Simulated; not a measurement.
# SbFe2Li3F6, PBE +U: a self-consistent calculation at fixed positions

Program: an electronic-structure code (development build), plane waves with its own PAW datasets. The cell is a known structure type with other elements put in, at an estimated volume. It was generated, and needn't be a real material.

## Input

Lengths are in Å, energies in eV and positions fractional. Keys for the starting density, mixing and convergence are left out.

```yaml
crystal:
  lattice:
    - [2.61258857, 4.52120178, 0.0]
    - [2.61258857, -4.52120178, 0.0]
    - [1.74704554, 0.0, -5.27022469]
  atoms:
    - { symbol: Sb, position: [0.0, 0.0, 0.0] }
    - { symbol: Fe, position: [0.6675, 0.3325, 0.0], spin: 4.0 }
    - { symbol: Fe, position: [0.3325, 0.6675, 0.0], spin: 4.0 }
    - { symbol: Li, position: [0.5, 0.5, 0.5] }
    - { symbol: Li, position: [0.8315, 0.1685, 0.5] }
    - { symbol: Li, position: [0.1685, 0.8315, 0.5] }
    - { symbol: F, position: [0.6185, 0.9303, 0.2103] }
    - { symbol: F, position: [0.0697, 0.3815, 0.7897] }
    - { symbol: F, position: [0.3815, 0.0697, 0.7897] }
    - { symbol: F, position: [0.9303, 0.6185, 0.2103] }
    - { symbol: F, position: [0.7499, 0.7499, 0.8031] }
    - { symbol: F, position: [0.2501, 0.2501, 0.1969] }
  symmetry: { detect: false, time_reversal: true }
kpoints:
  mp_grid: { grid: [4, 4, 4], shift: [0.5, 0.5, 0.5] }
magnetization:
  spin_polarized: true
scf:
  occupations: { method: gaussian, width: 0.0199 }
  lower_state_search: "off"
hamiltonian:
  pseudopotentials: { kind: paw }
  xc: pbe
  hubbard:
    projectors: all-electron-ortho-atomic
    sites: [{ species: Fe, l: d, u: 7.17, j: 0.5 }]
basis:
  ecutwfc: 420
```

## Result

- Free energy: -20898.4504 eV per cell, -1741.5375 eV per atom (its zero depends on the PAW datasets)
- Energy extrapolated to zero smearing: -20898.4504 eV per cell
- Valence electrons: 98
- k-points at the start of the run: 32
- Spin: collinear
- Total spin moment of the cell: about 5.9 μB

Electrons near each atom are the smooth valence density's integral over a sphere (radii in Å: Sb 1.40, Fe 1.40, Li 1.40, F 0.96). The spheres may overlap, only waves up to 11 Å⁻¹ are summed, and the values aren't ionic charges. The spin moments are the program's own, from other spheres that don't overlap.

| Atom | Electrons | Spin moment, μB |
|---|---|---|
| Sb 1 | 14.21 | 0.00 |
| Fe 2 | 15.86 | 2.57 |
| Fe 3 | 15.86 | 2.57 |
| Li 4 | 2.72 | -0.01 |
| Li 5 | 2.71 | -0.01 |
| Li 6 | 2.71 | -0.01 |
| F 7 | 6.82 | 0.02 |
| F 8 | 6.82 | 0.02 |
| F 9 | 6.82 | 0.02 |
| F 10 | 6.82 | 0.02 |
| F 11 | 6.83 | 0.02 |
| F 12 | 6.83 | 0.02 |

Long-wave Fourier components of the smooth valence density, as its integral over the cell times exp(-iG·r), in electrons:

| h k l | d, Å | Re | Im |
|---|---|---|---|
| 0 0 1 | 5.270 | 43.8 | 0.00 |
| 1 -1 0 | 4.521 | 0.36 | 0.00 |
| 0 1 0 | 4.349 | -0.16 | 0.00 |
| 1 0 0 | 4.349 | -0.16 | 0.00 |
| 0 1 1 | 3.928 | -0.29 | 0.00 |
| 1 0 1 | 3.928 | -0.29 | 0.00 |
| 1 -1 1 | 3.432 | -1.13 | 0.00 |
| 1 -1 -1 | 3.432 | -1.13 | 0.00 |
| 0 1 -1 | 2.975 | -3.48 | 0.00 |
| 1 0 -1 | 2.975 | -3.48 | 0.00 |
| 0 0 2 | 2.635 | 8.92 | 0.00 |
| 0 1 2 | 2.593 | -5.21 | 0.00 |
| 1 0 2 | 2.593 | -5.21 | 0.00 |
| 1 1 1 | 2.578 | 21.7 | 0.00 |

This state isn't known to be the ground state.
